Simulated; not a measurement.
# Ag2P2Eu2, PBE: a self-consistent calculation at fixed positions

Program: an electronic-structure code (development build), plane waves with its own PAW datasets. The cell is strained, with displaced atoms. It was generated, and needn't be a real material.

## Input

Lengths are in Å, energies in eV and positions fractional. Keys for the starting density, mixing and convergence are left out.

```yaml
crystal:
  lattice:
    - [2.240684, 3.842895, 0.047094]
    - [-2.121965, 3.774352, -0.000939]
    - [0.088056, 0.048851, 8.096961]
  atoms:
    - { symbol: Ag, position: [0.318847, 0.329091, 0.760024] }
    - { symbol: Ag, position: [0.656872, 0.680421, 0.238112] }
    - { symbol: P, position: [0.322266, 0.320088, 0.258842] }
    - { symbol: P, position: [0.669038, 0.661833, 0.74817] }
    - { symbol: Eu, position: [0.998882, 0.977021, 0.009109] }
    - { symbol: Eu, position: [0.014184, 0.000365, 0.492375] }
kpoints:
  mp_grid: { grid: [5, 5, 3], shift: [0.0, 0.5, 0.0] }
magnetization:
  spin_polarized: true
scf:
  occupations: { method: fermi_dirac }
hamiltonian:
  pseudopotentials: { kind: paw }
  xc: pbe
basis:
  ecutwfc: 420
```

## Result

- Free energy: -34230.0823 eV per cell, -5705.0137 eV per atom (its zero depends on the PAW datasets)
- Energy extrapolated to zero smearing: -34230.0142 eV per cell
- Valence electrons: 82
- k-points at the start of the run: 38
- Spin: collinear
- Total spin moment of the cell: about 14.0 μB

Electrons near each atom are the smooth valence density's integral over a sphere (radii in Å: Ag 1.40, P 1.39, Eu 1.40). The spheres may overlap, only waves up to 11 Å⁻¹ are summed, and the values aren't ionic charges. The spin moments are the program's own, from other spheres that don't overlap.

| Atom | Electrons | Spin moment, μB |
|---|---|---|
| Ag 1 | 18.22 | 0.00 |
| Ag 2 | 18.26 | 0.00 |
| P 3 | 4.59 | -0.04 |
| P 4 | 4.52 | -0.06 |
| Eu 5 | 14.79 | 6.76 |
| Eu 6 | 14.77 | 6.74 |

Long-wave Fourier components of the smooth valence density, as its integral over the cell times exp(-iG·r), in electrons:

| h k l | d, Å | Re | Im |
|---|---|---|---|
| 0 0 1 | 8.095 | 2.16 | -1.58 |
| 0 0 2 | 4.048 | -11.5 | -0.31 |
| 1 0 0 | 3.836 | 6.50 | -2.13 |
| 1 1 0 | 3.807 | 3.64 | -0.32 |
| 0 1 0 | 3.734 | 7.27 | 1.86 |
| 1 0 1 | 3.500 | 19.0 | 1.79 |
| 1 1 1 | 3.461 | -19.9 | 0.50 |
| 1 0 -1 | 3.433 | -20.5 | 0.65 |
| 1 1 -1 | 3.430 | 17.8 | 4.23 |
| 0 1 -1 | 3.407 | -21.3 | 3.95 |
| 0 1 1 | 3.374 | 19.5 | -0.26 |
| 1 0 2 | 2.819 | 34.4 | 0.34 |
| 1 1 2 | 2.789 | 30.2 | 1.02 |
| 0 1 -2 | 2.762 | 26.5 | 1.23 |

This state isn't known to be the ground state.
